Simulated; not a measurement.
# F2NaCo, r2SCAN: a self-consistent calculation at fixed positions

Program: an electronic-structure code (development build), plane waves with its own PAW datasets. The cell is a known structure type with other elements put in, at an estimated volume. It was generated, and needn't be a real material.

## Input

Lengths are in Å, energies in eV and positions fractional. Keys for the starting density, mixing and convergence are left out.

```yaml
crystal:
  lattice:
    - [3.17215506, 0.0, 0.0]
    - [-1.58607753, 2.74716836, 0.0]
    - [-1.58607753, 0.91572245, 5.8954465]
  atoms:
    - { symbol: F, position: [0.264, 0.736, 0.792] }
    - { symbol: F, position: [0.736, 0.264, 0.208] }
    - { symbol: Na, position: [0.5, 0.5, 0.5] }
    - { symbol: Co, position: [0.0, 0.0, 0.0] }
kpoints:
  mp_grid: { grid: [7, 7, 3], shift: [0.0, 0.0, 0.5] }
magnetization:
  spin_polarized: false
scf:
  occupations: { method: fermi_dirac }
  lower_state_search: "off"
hamiltonian:
  pseudopotentials: { kind: paw }
  xc: r2scan
basis:
  ecutwfc: 500
```

## Result

- Free energy: -8239.0207 eV per cell, -2059.7552 eV per atom (its zero depends on the PAW datasets)
- Energy extrapolated to zero smearing: -8238.9052 eV per cell
- Valence electrons: 40
- k-points at the start of the run: 44
- Spin: not polarised

Electrons near each atom are the smooth valence density's integral over a sphere (radii in Å: F 0.96, Na 1.40, Co 1.39). The spheres may overlap, only waves up to 11 Å⁻¹ are summed, and the values aren't ionic charges.

| Atom | Electrons |
|---|---|
| F 1 | 6.71 |
| F 2 | 6.71 |
| Na 3 | 8.22 |
| Co 4 | 16.25 |

Long-wave Fourier components of the smooth valence density, as its integral over the cell times exp(-iG·r), in electrons:

| h k l | d, Å | Re | Im |
|---|---|---|---|
| 0 0 1 | 5.895 | 10.9 | 0.00 |
| 0 0 2 | 2.948 | 9.62 | 0.00 |
| 0 1 0 | 2.715 | 4.70 | 0.00 |
| 1 0 0 | 2.715 | 4.70 | 0.00 |
| 1 -1 -1 | 2.715 | 4.70 | 0.00 |
| 0 1 1 | 2.623 | 8.09 | 0.00 |
| 1 0 -1 | 2.623 | 8.09 | 0.00 |
| 1 -1 0 | 2.623 | 8.09 | 0.00 |
| 0 1 -1 | 2.333 | 25.5 | 0.00 |
| 1 0 1 | 2.333 | 25.5 | 0.00 |
| 1 -1 -2 | 2.333 | 25.5 | 0.00 |
| 0 1 2 | 2.170 | 1.10 | 0.00 |
| 1 0 -2 | 2.170 | 1.10 | 0.00 |
| 1 -1 1 | 2.170 | 1.10 | 0.00 |

This state isn't known to be the ground state.
